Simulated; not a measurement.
# Pd, PBE: a self-consistent calculation at fixed positions

Program: an electronic-structure code (development build), plane waves with its own PAW datasets. The system is an isolated atom, molecule or cluster in a periodic box.

## Input

Lengths are in Å, energies in eV and positions fractional. Keys for the starting density, mixing and convergence are left out.

```yaml
crystal:
  lattice:
    - [6.066142, 0.0, 0.0]
    - [0.0, 8.84067, 0.0]
    - [0.0, 0.0, 5.734418]
  atoms:
    - { symbol: Pd, position: [0.176483, 0.450256, 0.610931] }
kpoints:
  mp_grid: { grid: [1, 1, 1], shift: [0.0, 0.0, 0.0] }
magnetization:
  spin_polarized: false
scf:
  occupations: { method: fermi_dirac }
  lower_state_search: "off"
hamiltonian:
  pseudopotentials: { kind: paw }
  xc: pbe
basis:
  ecutwfc: 420
```

## Result

- Free energy: -6969.2297 eV per cell, -6969.2297 eV per atom (its zero depends on the PAW datasets)
- Energy extrapolated to zero smearing: -6969.1613 eV per cell
- Valence electrons: 18
- k-points at the start of the run: 1
- Spin: not polarised

Electrons near each atom are the smooth valence density's integral over a sphere (radii in Å: Pd 1.40). The spheres may overlap, only waves up to 11 Å⁻¹ are summed, and the values aren't ionic charges.

| Atom | Electrons |
|---|---|
| Pd 1 | 16.94 |

Long-wave Fourier components of the smooth valence density, as its integral over the cell times exp(-iG·r), in electrons:

| h k l | d, Å | Re | Im |
|---|---|---|---|
| 0 1 0 | 8.841 | -16.2 | -5.24 |
| 1 0 0 | 6.066 | 7.15 | -14.4 |
| 0 0 1 | 5.734 | -12.1 | 10.2 |
| 1 1 0 | 5.002 | -10.7 | 10.9 |
| 1 -1 0 | 5.002 | -2.27 | 15.1 |
| 0 1 1 | 4.811 | 14.0 | -5.65 |
| 0 1 -1 | 4.811 | 8.02 | 12.8 |
| 0 2 0 | 4.420 | 11.9 | 8.58 |
| 1 0 1 | 4.167 | 3.32 | 13.9 |
| 1 0 -1 | 4.167 | -13.1 | 5.71 |
| 1 1 1 | 3.769 | 1.05 | -13.6 |
| 1 1 -1 | 3.769 | 13.5 | -1.35 |
| 1 -1 1 | 3.769 | -7.09 | -11.6 |
| 1 -1 -1 | 3.769 | 10.2 | -9.02 |

This state isn't known to be the ground state.
